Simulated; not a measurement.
# O8Ni2Ti4, PBE +U: a self-consistent calculation at fixed positions

Program: an electronic-structure code (development build), plane waves with its own PAW datasets. The cell is a known structure type with other elements put in, at an estimated volume. It was generated, and needn't be a real material.

## Input

Lengths are in Å, energies in eV and positions fractional. Keys for the starting density, mixing and convergence are left out.

```yaml
crystal:
  lattice:
    - [-3.09723716, 3.09723716, 3.98948815]
    - [3.09723716, -3.09723716, 3.98948815]
    - [3.09723716, 3.09723716, -3.98948815]
  atoms:
    - { symbol: O, position: [0.148, 0.4, 0.308] }
    - { symbol: O, position: [0.6, 0.908, 0.748] }
    - { symbol: O, position: [0.092, 0.84, 0.692] }
    - { symbol: O, position: [0.16, 0.852, 0.252] }
    - { symbol: O, position: [0.602, 0.41, 0.752] }
    - { symbol: O, position: [0.15, 0.398, 0.808] }
    - { symbol: O, position: [0.658, 0.85, 0.248] }
    - { symbol: O, position: [0.59, 0.342, 0.192] }
    - { symbol: Ni, position: [0.0, 0.0, 0.0], spin: 2.0 }
    - { symbol: Ni, position: [0.75, 0.25, 0.5], spin: 2.0 }
    - { symbol: Ti, position: [0.375, 0.65, 0.775], spin: -1.0 }
    - { symbol: Ti, position: [0.35, 0.125, 0.725], spin: -1.0 }
    - { symbol: Ti, position: [0.875, 0.6, 0.225], spin: -1.0 }
    - { symbol: Ti, position: [0.4, 0.625, 0.275], spin: -1.0 }
kpoints:
  mp_grid: { grid: [4, 4, 4], shift: [0.5, 0.5, 0.5] }
magnetization:
  spin_polarized: true
scf:
  occupations: { method: methfessel_paxton, width: 0.0431 }
hamiltonian:
  pseudopotentials: { kind: paw }
  xc: pbe
  hubbard:
    projectors: all-electron-ortho-atomic
    sites:
      - { species: Ni, l: d, u: 5.84, j: 0.94 }
      - { species: Ti, l: d, u: 6.54, j: 0.48 }
basis:
  ecutwfc: 420
```

## Result

- Free energy: -26210.5845 eV per cell, -1872.1846 eV per atom (its zero depends on the PAW datasets)
- Energy extrapolated to zero smearing: -26210.5845 eV per cell
- Valence electrons: 132
- k-points at the start of the run: 32 (the crystal's symmetry wasn't imposed)
- Spin: collinear
- Total spin moment of the cell: about 0.0 μB

Electrons near each atom are the smooth valence density's integral over a sphere (radii in Å: O 0.95, Ni 1.38, Ti 1.40). The spheres may overlap, only waves up to 11 Å⁻¹ are summed, and the values aren't ionic charges. The spin moments are the program's own, from other spheres that don't overlap.

| Atom | Electrons | Spin moment, μB |
|---|---|---|
| O 1 | 5.80 | 0.03 |
| O 2 | 5.80 | 0.04 |
| O 3 | 5.80 | 0.03 |
| O 4 | 5.80 | 0.04 |
| O 5 | 5.81 | 0.03 |
| O 6 | 5.80 | 0.04 |
| O 7 | 5.81 | 0.03 |
| O 8 | 5.80 | 0.04 |
| Ni 9 | 17.55 | 1.66 |
| Ni 10 | 17.54 | 1.67 |
| Ti 11 | 11.39 | -0.71 |
| Ti 12 | 11.39 | -0.70 |
| Ti 13 | 11.39 | -0.71 |
| Ti 14 | 11.39 | -0.70 |

Long-wave Fourier components of the smooth valence density, as its integral over the cell times exp(-iG·r), in electrons:

| h k l | d, Å | Re | Im |
|---|---|---|---|
| 0 1 0 | 4.893 | 0.07 | -0.06 |
| 0 1 -1 | 4.893 | 0.12 | 0.11 |
| 1 0 0 | 4.893 | 0.12 | 0.11 |
| 1 0 -1 | 4.893 | 0.07 | -0.06 |
| 0 0 1 | 4.380 | -0.02 | 0.00 |
| 1 1 -1 | 3.990 | -0.02 | 0.12 |
| 1 -1 1 | 3.097 | 26.8 | 0.00 |
| 1 -1 -1 | 3.097 | 26.7 | 0.00 |
| 0 2 -1 | 2.950 | 26.3 | -1.82 |
| 1 1 0 | 2.950 | 26.3 | 1.83 |
| 2 0 -1 | 2.950 | 26.3 | -1.82 |
| 1 1 -2 | 2.950 | 26.3 | 1.83 |
| 1 -2 0 | 2.617 | 21.0 | -17.0 |
| 1 -2 1 | 2.617 | 17.3 | 21.1 |

This state isn't known to be the ground state.
